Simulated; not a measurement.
# Co10Gd2, PBE +U: a self-consistent calculation at fixed positions

Program: an electronic-structure code (development build), plane waves with its own PAW datasets. The cell is a known structure type with other elements put in, at an estimated volume. It was generated, and needn't be a real material.

## Input

Lengths are in Å, energies in eV and positions fractional. Keys for the starting density, mixing and convergence are left out.

```yaml
crystal:
  lattice:
    - [2.49621934, 4.323575, 0.0]
    - [-4.99243868, 8.64714999, 0.0]
    - [0.0, 0.0, 3.96724999]
  atoms:
    - { symbol: Co, position: [0.3333, 0.1667, 0.0] }
    - { symbol: Co, position: [0.3333, 0.6667, 0.0] }
    - { symbol: Co, position: [0.6666, 0.33335, 0.0] }
    - { symbol: Co, position: [0.6666, 0.83335, 0.0] }
    - { symbol: Co, position: [0.5, 0.25, 0.5] }
    - { symbol: Co, position: [0.5, 0.75, 0.5] }
    - { symbol: Co, position: [0.5, 0.0, 0.5] }
    - { symbol: Co, position: [0.5, 0.5, 0.5] }
    - { symbol: Co, position: [0.0, 0.25, 0.5] }
    - { symbol: Co, position: [0.0, 0.75, 0.5] }
    - { symbol: Gd, position: [0.0, 0.0, 0.0] }
    - { symbol: Gd, position: [0.0, 0.5, 0.0] }
kpoints:
  mp_grid: { grid: [4, 2, 5], shift: [0.0, 0.5, 0.0] }
magnetization:
  spin_polarized: true
scf:
  occupations: { method: fermi_dirac, width: 0.132 }
hamiltonian:
  pseudopotentials: { kind: paw }
  xc: pbe
  hubbard:
    projectors: all-electron-ortho-atomic
    sites:
      - { species: Co, l: d, u_eff: 1.07 }
      - { species: Gd, l: f, u_eff: 2.38 }
basis:
  ecutwfc: 420
```

## Result

- Free energy: -69919.9157 eV per cell, -5826.6596 eV per atom (its zero depends on the PAW datasets)
- Energy extrapolated to zero smearing: -69919.4785 eV per cell
- Valence electrons: 206
- k-points at the start of the run: 12
- Spin: collinear

Electrons near each atom are the smooth valence density's integral over a sphere (radii in Å: Co 1.39, Gd 1.40). The spheres may overlap, only waves up to 11 Å⁻¹ are summed, and the values aren't ionic charges. The spin moments are the program's own, from other spheres that don't overlap.

| Atom | Electrons | Spin moment, μB |
|---|---|---|
| Co 1 | 16.84 | 1.68 |
| Co 2 | 16.84 | 1.68 |
| Co 3 | 16.84 | 1.68 |
| Co 4 | 16.84 | 1.68 |
| Co 5 | 16.84 | 1.72 |
| Co 6 | 16.84 | 1.72 |
| Co 7 | 16.85 | 1.72 |
| Co 8 | 16.85 | 1.72 |
| Co 9 | 16.85 | 1.72 |
| Co 10 | 16.85 | 1.72 |
| Gd 11 | 15.82 | -7.21 |
| Gd 12 | 15.82 | -7.21 |

Long-wave Fourier components of the smooth valence density, as its integral over the cell times exp(-iG·r), in electrons:

| h k l | d, Å | Re | Im |
|---|---|---|---|
| 1 0 0 | 4.324 | -31.5 | -0.01 |
| 0 2 0 | 4.324 | -31.5 | 0.01 |
| 1 2 0 | 4.324 | -31.5 | 0.00 |
| 0 0 1 | 3.967 | -2.73 | 0.00 |
| 1 0 1 | 2.923 | 20.3 | -0.01 |
| 1 0 -1 | 2.923 | 20.3 | -0.01 |
| 0 2 1 | 2.923 | 20.3 | 0.01 |
| 0 2 -1 | 2.923 | 20.3 | 0.01 |
| 1 2 1 | 2.923 | 20.3 | 0.00 |
| 1 2 -1 | 2.923 | 20.3 | 0.00 |
| 1 -2 0 | 2.496 | 39.8 | 0.03 |
| 2 2 0 | 2.496 | 39.8 | 0.01 |
| 1 4 0 | 2.496 | 39.8 | -0.01 |
| 2 0 0 | 2.162 | 55.0 | -0.01 |

This state isn't known to be the ground state.
